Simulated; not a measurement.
# Tl3EuLi2Er2O4, PBE: a self-consistent calculation at fixed positions

Program: an electronic-structure code (development build), plane waves with its own PAW datasets. The cell is a stack of two films. It was generated, and needn't be a real material.

## Input

Lengths are in Å, energies in eV and positions fractional. Keys for the starting density, mixing and convergence are left out.

```yaml
crystal:
  lattice:
    - [4.531736, -0.009129, 0.040354]
    - [-0.009129, 4.53088, 0.013249]
    - [0.089515, 0.029388, 10.145116]
  atoms:
    - { symbol: Tl, position: [0.630839, 0.081138, 0.364424] }
    - { symbol: Tl, position: [0.112877, 0.619803, 0.350861] }
    - { symbol: Tl, position: [0.14902, 0.033476, 0.107001] }
    - { symbol: Eu, position: [0.656402, 0.573179, 0.133336] }
    - { symbol: Li, position: [0.276647, 0.587693, 0.867599] }
    - { symbol: Li, position: [0.771948, 0.570425, 0.643957] }
    - { symbol: Er, position: [0.782214, 0.029292, 0.866337] }
    - { symbol: Er, position: [0.28431, 0.048141, 0.638431] }
    - { symbol: O, position: [0.842244, 0.013425, 0.64182] }
    - { symbol: O, position: [0.813498, 0.567011, 0.904118] }
    - { symbol: O, position: [0.258092, 0.002321, 0.843943] }
    - { symbol: O, position: [0.280927, 0.535223, 0.618274] }
kpoints:
  mp_grid: { grid: [4, 4, 2], shift: [0.5, 0.5, 0.0] }
magnetization:
  spin_polarized: false
scf:
  occupations: { method: fermi_dirac, width: 0.0265 }
  lower_state_search: "off"
hamiltonian:
  pseudopotentials: { kind: paw }
  xc: pbe
basis:
  ecutwfc: 420
```

## Result

- Free energy: -69951.4980 eV per cell, -5829.2915 eV per atom (its zero depends on the PAW datasets)
- Energy extrapolated to zero smearing: -69951.4099 eV per cell
- Valence electrons: 130
- k-points at the start of the run: 16
- Spin: not polarised

Electrons near each atom are the smooth valence density's integral over a sphere (radii in Å: Tl 1.40, Eu 1.40, Li 1.40, Er 1.40, O 0.95). The spheres may overlap, only waves up to 11 Å⁻¹ are summed, and the values aren't ionic charges.

| Atom | Electrons |
|---|---|
| Tl 1 | 11.32 |
| Tl 2 | 11.32 |
| Tl 3 | 11.43 |
| Eu 4 | 14.84 |
| Li 5 | 3.08 |
| Li 6 | 2.82 |
| Er 7 | 20.29 |
| Er 8 | 20.43 |
| O 9 | 5.69 |
| O 10 | 5.63 |
| O 11 | 5.73 |
| O 12 | 5.58 |

Long-wave Fourier components of the smooth valence density, as its integral over the cell times exp(-iG·r), in electrons:

| h k l | d, Å | Re | Im |
|---|---|---|---|
| 0 0 1 | 10.144 | 5.67 | 14.3 |
| 0 0 2 | 5.072 | -10.3 | -4.07 |
| 1 0 0 | 4.531 | 2.85 | 2.51 |
| 0 1 0 | 4.531 | 30.5 | 2.02 |
| 1 0 1 | 4.165 | 9.68 | 24.7 |
| 0 1 1 | 4.146 | 6.15 | 30.3 |
| 0 1 -1 | 4.128 | -8.91 | -22.5 |
| 1 0 -1 | 4.110 | -0.60 | 18.6 |
| 1 0 2 | 3.409 | -24.3 | 8.78 |
| 0 1 2 | 3.389 | -6.22 | 4.05 |
| 0 0 3 | 3.381 | 4.26 | 10.7 |
| 0 1 -2 | 3.369 | -3.64 | -4.58 |
| 1 0 -2 | 3.350 | 25.8 | -6.10 |
| 1 -1 0 | 3.211 | 3.40 | -8.55 |

This state isn't known to be the ground state.
